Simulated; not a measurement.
# KBr, HSE06: a self-consistent calculation at fixed positions

Program: an electronic-structure code (development build), plane waves with its own PAW datasets. The cell is a known structure type with other elements put in, at an estimated volume. It was generated, and needn't be a real material.

## Input

Lengths are in Å, energies in eV and positions fractional. Keys for the starting density, mixing and convergence are left out.

```yaml
crystal:
  lattice:
    - [0.0, 3.30698, 3.30698]
    - [3.30698, 0.0, 3.30698]
    - [3.30698, 3.30698, 0.0]
  atoms:
    - { symbol: K, position: [0.0, 0.0, 0.0] }
    - { symbol: Br, position: [0.5, 0.5, 0.5] }
kpoints:
  mp_grid: { grid: [3, 3, 3], shift: [0, 0, 0] }
magnetization:
  spin_polarized: false
scf:
  occupations: { method: fermi_dirac, width: 0.0127 }
hamiltonian:
  pseudopotentials: { kind: paw }
  xc: hse06
basis:
  ecutwfc: 420
```

## Result

The hybrid ran on the mesh above. Its free energy and density were then corrected to a 5×5×5 mesh, by adding the change that a PBE run showed between the two meshes.

- Free energy: -4327.4062 eV per cell, -2163.7031 eV per atom (its zero depends on the PAW datasets)
- Valence electrons: 16
- k-points at the start of the run: 4
- Spin: not polarised

Electrons near each atom are the smooth valence density's integral over a sphere (radii in Å: K 1.40, Br 1.40). The spheres may overlap, only waves up to 11 Å⁻¹ are summed, and the values aren't ionic charges.

| Atom | Electrons |
|---|---|
| K 1 | 7.82 |
| Br 2 | 6.13 |

Long-wave Fourier components of the smooth valence density, as its integral over the cell times exp(-iG·r), in electrons:

| h k l | d, Å | Re | Im |
|---|---|---|---|
| 0 0 1 | 3.819 | 1.87 | 0.00 |
| 0 1 0 | 3.819 | 1.87 | 0.00 |
| 1 0 0 | 3.819 | 1.87 | 0.00 |
| 1 1 1 | 3.819 | 1.87 | 0.00 |
| 0 1 1 | 3.307 | 8.93 | 0.00 |
| 1 0 1 | 3.307 | 8.93 | 0.00 |
| 1 1 0 | 3.307 | 8.93 | 0.00 |
| 0 1 -1 | 2.338 | 5.29 | 0.00 |
| 1 0 -1 | 2.338 | 5.29 | 0.00 |
| 1 1 2 | 2.338 | 5.29 | 0.00 |
| 1 2 1 | 2.338 | 5.29 | 0.00 |
| 1 -1 0 | 2.338 | 5.29 | 0.00 |
| 2 1 1 | 2.338 | 5.29 | 0.00 |
| 0 1 2 | 1.994 | 2.24 | 0.00 |

This state isn't known to be the ground state.
